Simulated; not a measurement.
# Ge2TmAu2Y2Si2O7, PBE: a self-consistent calculation at fixed positions

Program: an electronic-structure code (development build), plane waves with its own PAW datasets. The cell is a stack of two films. It was generated, and needn't be a real material.

## Input

Lengths are in Å, energies in eV and positions fractional. Keys for the starting density, mixing and convergence are left out.

```yaml
crystal:
  lattice:
    - [5.550038, 0.000883, 0.007054]
    - [1.051668, -4.19612, 0.005438]
    - [0.012621, -0.00969, 9.918339]
  atoms:
    - { symbol: Ge, position: [0.263982, 0.46383, 0.31424] }
    - { symbol: Ge, position: [0.530255, 0.809307, 0.04351] }
    - { symbol: Tm, position: [0.900568, 0.12295, 0.177957] }
    - { symbol: Au, position: [0.317947, 0.426204, 0.098894] }
    - { symbol: Au, position: [0.490699, 0.84305, 0.254869] }
    - { symbol: "Y", position: [0.128273, 0.20436, 0.777408] }
    - { symbol: "Y", position: [0.633394, 0.113373, 0.547332] }
    - { symbol: Si, position: [0.18025, 0.695236, 0.50838] }
    - { symbol: Si, position: [0.579702, 0.646081, 0.826082] }
    - { symbol: O, position: [0.731388, 0.767276, 0.951021] }
    - { symbol: O, position: [0.301902, 0.43942, 0.604051] }
    - { symbol: O, position: [0.456866, 0.881677, 0.731216] }
    - { symbol: O, position: [0.359424, 0.866577, 0.439821] }
    - { symbol: O, position: [0.760377, 0.411912, 0.722021] }
    - { symbol: O, position: [0.388622, 0.478118, 0.894271] }
    - { symbol: O, position: [0.983521, 0.934467, 0.606639] }
kpoints:
  mp_grid: { grid: [4, 4, 2], shift: [0.0, 0.5, 0.5] }
magnetization:
  spin_polarized: false
scf:
  occupations: { method: fermi_dirac }
  lower_state_search: "off"
hamiltonian:
  pseudopotentials: { kind: paw }
  xc: pbe
basis:
  ecutwfc: 420
```

## Result

- Free energy: -60739.4986 eV per cell, -3796.2187 eV per atom (its zero depends on the PAW datasets)
- Energy extrapolated to zero smearing: -60739.2693 eV per cell
- Valence electrons: 161
- k-points at the start of the run: 16
- Spin: not polarised

Electrons near each atom are the smooth valence density's integral over a sphere (radii in Å: Ge 1.40, Tm 1.40, Au 1.40, Y 1.40, Si 1.40, O 0.95). The spheres may overlap, only waves up to 11 Å⁻¹ are summed, and the values aren't ionic charges.

| Atom | Electrons |
|---|---|
| Ge 1 | 13.85 |
| Ge 2 | 16.06 |
| Tm 3 | 20.91 |
| Au 4 | 18.42 |
| Au 5 | 18.57 |
| Y 6 | 9.13 |
| Y 7 | 9.19 |
| Si 8 | 7.72 |
| Si 9 | 8.81 |
| O 10 | 6.28 |
| O 11 | 6.03 |
| O 12 | 6.09 |
| O 13 | 6.01 |
| O 14 | 5.92 |
| O 15 | 5.92 |
| O 16 | 5.94 |

Long-wave Fourier components of the smooth valence density, as its integral over the cell times exp(-iG·r), in electrons:

| h k l | d, Å | Re | Im |
|---|---|---|---|
| 0 0 1 | 9.918 | 15.3 | -26.2 |
| 1 0 0 | 5.384 | -30.3 | -18.0 |
| 0 0 2 | 4.959 | -18.9 | -28.7 |
| 1 0 1 | 4.736 | -15.9 | 12.4 |
| 1 0 -1 | 4.728 | 0.64 | -1.73 |
| 0 1 0 | 4.196 | 5.04 | 1.79 |
| 0 1 1 | 3.867 | -4.19 | -2.72 |
| 0 1 -1 | 3.862 | -10.4 | 8.09 |
| 1 1 0 | 3.785 | 3.54 | -1.02 |
| 1 0 2 | 3.651 | -1.21 | -6.05 |
| 1 0 -2 | 3.644 | -18.9 | 9.26 |
| 1 1 1 | 3.540 | 1.09 | -14.4 |
| 1 1 -1 | 3.533 | -10.9 | -2.98 |
| 0 0 3 | 3.306 | -4.67 | 3.43 |

This state isn't known to be the ground state.
